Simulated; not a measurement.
# Fe4N8C4, a composed functional: a self-consistent calculation at fixed positions

Program: an electronic-structure code (development build), plane waves with its own PAW datasets. The cell is a slab in vacuum. It was generated, and needn't be a real material.

## Input

Lengths are in Å, energies in eV and positions fractional. Keys for the starting density, mixing and convergence are left out.

```yaml
crystal:
  lattice:
    - [3.312373, 0.0, 0.0]
    - [2.255799, -9.643501, 0.0]
    - [0.0, 0.0, 21.47856057]
  atoms:
    - { symbol: Fe, position: [0.607518, 0.421487, 0.48223266] }
    - { symbol: Fe, position: [0.153159, 0.321062, 0.60425654] }
    - { symbol: Fe, position: [0.833364, 0.966856, 0.42134457] }
    - { symbol: Fe, position: [0.38978, 0.869232, 0.54311037] }
    - { symbol: "N", position: [0.147754, 0.341415, 0.4279588] }
    - { symbol: "N", position: [0.692184, 0.245791, 0.54949693] }
    - { symbol: "N", position: [0.408744, 0.825663, 0.44651704] }
    - { symbol: "N", position: [0.951296, 0.732067, 0.56986613] }
    - { symbol: "N", position: [0.259952, 0.109598, 0.39574347] }
    - { symbol: "N", position: [0.816731, 0.011085, 0.51698793] }
    - { symbol: "N", position: [0.524338, 0.591877, 0.41635739] }
    - { symbol: "N", position: [0.071393, 0.496536, 0.53731708] }
    - { symbol: C, position: [0.205804, 0.223314, 0.41129309] }
    - { symbol: C, position: [0.746514, 0.128913, 0.5319732] }
    - { symbol: C, position: [0.463585, 0.706523, 0.43195151] }
    - { symbol: C, position: [0.009913, 0.613809, 0.55343847] }
kpoints:
  mp_grid: { grid: [6, 2, 1], shift: [0.0, 0.0, 0.0] }
magnetization:
  spin_polarized: false
scf:
  occupations: { method: methfessel_paxton, width: 0.0182 }
  lower_state_search: "off"
hamiltonian:
  pseudopotentials: { kind: paw }
  xc: { exchange: slater, correlation: lyp }
efield:
  axis: 3
  dipole_correction: true
basis:
  ecutwfc: 420
```

## Result

- Free energy: -21449.1063 eV per cell, -1340.5691 eV per atom (its zero depends on the PAW datasets)
- Energy extrapolated to zero smearing: -21449.1060 eV per cell
- Valence electrons: 120
- k-points at the start of the run: 8
- Spin: not polarised

Electrons near each atom are the smooth valence density's integral over a sphere (radii in Å: Fe 1.40, N 1.02, C 1.06). The spheres may overlap, only waves up to 11 Å⁻¹ are summed, and the values aren't ionic charges.

| Atom | Electrons |
|---|---|
| Fe 1 | 15.53 |
| Fe 2 | 15.21 |
| Fe 3 | 15.38 |
| Fe 4 | 15.42 |
| N 5 | 5.27 |
| N 6 | 5.33 |
| N 7 | 5.33 |
| N 8 | 5.27 |
| N 9 | 5.38 |
| N 10 | 5.37 |
| N 11 | 5.29 |
| N 12 | 5.36 |
| C 13 | 5.62 |
| C 14 | 5.52 |
| C 15 | 5.60 |
| C 16 | 5.48 |

Long-wave Fourier components of the smooth valence density, as the integral over the cell of the density times exp(-iG·r), in electrons:

| h k l | d, Å | Re | Im |
|---|---|---|---|
| 0 0 1 | 21.479 | -108 | -1.09 |
| 0 0 2 | 10.739 | 78.0 | 1.87 |
| 0 1 0 | 9.643 | 3.42 | -7.67 |
| 0 1 1 | 8.797 | 1.01 | -2.52 |
| 0 1 -1 | 8.797 | -6.77 | 12.8 |
| 0 1 2 | 7.175 | -4.10 | 12.5 |
| 0 1 -2 | 7.175 | 6.67 | -10.6 |
| 0 0 3 | 7.160 | -38.9 | -1.84 |
| 0 1 3 | 5.748 | 4.55 | -16.5 |
| 0 1 -3 | 5.748 | -2.12 | 2.66 |
| 0 0 4 | 5.370 | 3.18 | 0.49 |
| 0 2 0 | 4.822 | 3.71 | 30.4 |
| 0 2 1 | 4.705 | -12.0 | -39.4 |
| 0 2 -1 | 4.705 | 2.09 | -17.2 |

This state isn't known to be the ground state. Spin polarisation was switched off, and a magnetic state may lie much lower.
